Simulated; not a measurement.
# P2Os2Eu, a composed functional: a self-consistent calculation at fixed positions

Program: an electronic-structure code (development build), plane waves with its own PAW datasets. The cell is a known structure type with other elements put in, then strained and with its atoms displaced. It was generated, and needn't be a real material.

## Input

Lengths are in Å, energies in eV and positions fractional. Keys for the starting density, mixing and convergence are left out.

```yaml
crystal:
  lattice:
    - [-0.027872, 4.098664, 0.010142]
    - [4.171342, -0.027872, 0.000623]
    - [2.070986, 2.023203, -4.967284]
  atoms:
    - { symbol: P, position: [0.374795, 0.380327, 0.238004] }
    - { symbol: P, position: [0.606239, 0.610628, 0.744165] }
    - { symbol: Os, position: [0.76093, 0.238876, 0.487561] }
    - { symbol: Os, position: [0.225851, 0.767076, 0.507318] }
    - { symbol: Eu, position: [0.997654, 0.997867, 0.995091] }
kpoints:
  mp_grid: { grid: [5, 5, 4], shift: [0.0, 0.5, 0.0] }
magnetization:
  spin_polarized: false
scf:
  occupations: { method: fermi_dirac }
  lower_state_search: standard
hamiltonian:
  pseudopotentials: { kind: paw }
  xc: { exchange: r2scan, correlation: pbesol }
basis:
  ecutwfc: 500
```

## Result

- Free energy: -33131.9663 eV per cell, -6626.3933 eV per atom (its zero depends on the PAW datasets)
- Energy extrapolated to zero smearing: -33131.9098 eV per cell
- Valence electrons: 59
- k-points at the start of the run: 51
- Spin: not polarised

Electrons near each atom are the smooth valence density's integral over a sphere (radii in Å: P 1.39, Os 1.40, Eu 1.40). The spheres may overlap, only waves up to 11 Å⁻¹ are summed, and the values aren't ionic charges.

| Atom | Electrons |
|---|---|
| P 1 | 5.09 |
| P 2 | 5.17 |
| Os 3 | 15.12 |
| Os 4 | 15.13 |
| Eu 5 | 14.75 |

Long-wave Fourier components of the smooth valence density, as its integral over the cell times exp(-iG·r), in electrons:

| h k l | d, Å | Re | Im |
|---|---|---|---|
| 0 0 1 | 4.973 | -12.3 | 0.01 |
| 0 1 0 | 3.847 | 9.64 | 0.00 |
| 0 1 1 | 3.846 | 4.61 | 0.22 |
| 1 0 0 | 3.796 | 10.1 | 0.03 |
| 1 0 1 | 3.783 | 6.90 | 0.06 |
| 1 -1 0 | 2.943 | -4.83 | -0.96 |
| 1 1 1 | 2.904 | -5.23 | 0.35 |
| 0 1 -1 | 2.596 | 9.48 | -0.18 |
| 0 1 2 | 2.595 | 13.3 | 0.91 |
| 1 0 -1 | 2.584 | 7.15 | -0.20 |
| 1 0 2 | 2.571 | 9.64 | 0.90 |
| 1 -1 -1 | 2.537 | 22.5 | 0.40 |
| 1 -1 1 | 2.529 | 22.8 | 1.39 |
| 1 1 0 | 2.512 | 23.0 | 0.57 |

This state isn't known to be the ground state.
